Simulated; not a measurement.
# Fe2O2, LDA +U: a self-consistent calculation at fixed positions

Program: an electronic-structure code (development build), plane waves with its own PAW datasets. The cell is a known structure type with other elements put in, at an estimated volume. It was generated, and needn't be a real material.

## Input

Lengths are in Å, energies in eV and positions fractional. Keys for the starting density, mixing and convergence are left out.

```yaml
crystal:
  lattice:
    - [4.34185321, 2.17092661, 2.17092661]
    - [2.17092661, 4.34185321, 2.17092661]
    - [2.17092661, 2.17092661, 4.34185321]
  atoms:
    - { symbol: Fe, position: [0.0, 0.0, 0.0], spin: 4.0 }
    - { symbol: Fe, position: [0.5, 0.5, 0.5], spin: -4.0 }
    - { symbol: O, position: [0.25, 0.25, 0.25] }
    - { symbol: O, position: [0.75, 0.75, 0.75] }
kpoints:
  mp_grid: { grid: [7, 7, 7], shift: [0.0, 0.0, 0.0] }
magnetization:
  spin_polarized: true
scf:
  occupations: { method: fermi_dirac }
hamiltonian:
  pseudopotentials: { kind: paw }
  xc: lda
  hubbard:
    projectors: all-electron-ortho-atomic
    sites: [{ species: Fe, l: d, u_eff: 4.8 }]
basis:
  ecutwfc: 420
```

## Result

- Free energy: -9945.3435 eV per cell, -2486.3359 eV per atom (its zero depends on the PAW datasets)
- Energy extrapolated to zero smearing: -9945.3435 eV per cell
- Valence electrons: 44
- k-points at the start of the run: 44
- Spin: collinear
- Total spin moment of the cell: about 0.0 μB

Electrons near each atom are the smooth valence density's integral over a sphere (radii in Å: Fe 1.40, O 0.95). The spheres may overlap, only waves up to 11 Å⁻¹ are summed, and the values aren't ionic charges. The spin moments are the program's own, from other spheres that don't overlap.

| Atom | Electrons | Spin moment, μB |
|---|---|---|
| Fe 1 | 15.40 | 3.43 |
| Fe 2 | 15.40 | -3.43 |
| O 3 | 5.69 | 0.00 |
| O 4 | 5.69 | 0.00 |

Long-wave Fourier components of the smooth valence density, as its integral over the cell times exp(-iG·r), in electrons:

| h k l | d, Å | Re | Im |
|---|---|---|---|
| 2 2 2 | 2.507 | 12.3 | 0.00 |
| 0 1 1 | 2.507 | 12.6 | 0.00 |
| 1 0 1 | 2.507 | 12.6 | 0.00 |
| 1 1 0 | 2.507 | 12.6 | 0.00 |
| 1 1 2 | 2.171 | 24.8 | 0.00 |
| 1 2 1 | 2.171 | 24.8 | 0.00 |
| 2 1 1 | 2.171 | 24.8 | 0.00 |
| 3 2 3 | 1.535 | 15.9 | 0.00 |
| 2 3 3 | 1.535 | 15.9 | 0.00 |
| 3 3 2 | 1.535 | 15.9 | 0.00 |
| 0 1 -1 | 1.535 | 16.4 | 0.00 |
| 1 0 -1 | 1.535 | 16.4 | 0.00 |
| 1 -1 0 | 1.535 | 16.4 | 0.00 |
| 3 4 3 | 1.309 | 6.86 | 0.00 |

This state isn't known to be the ground state.
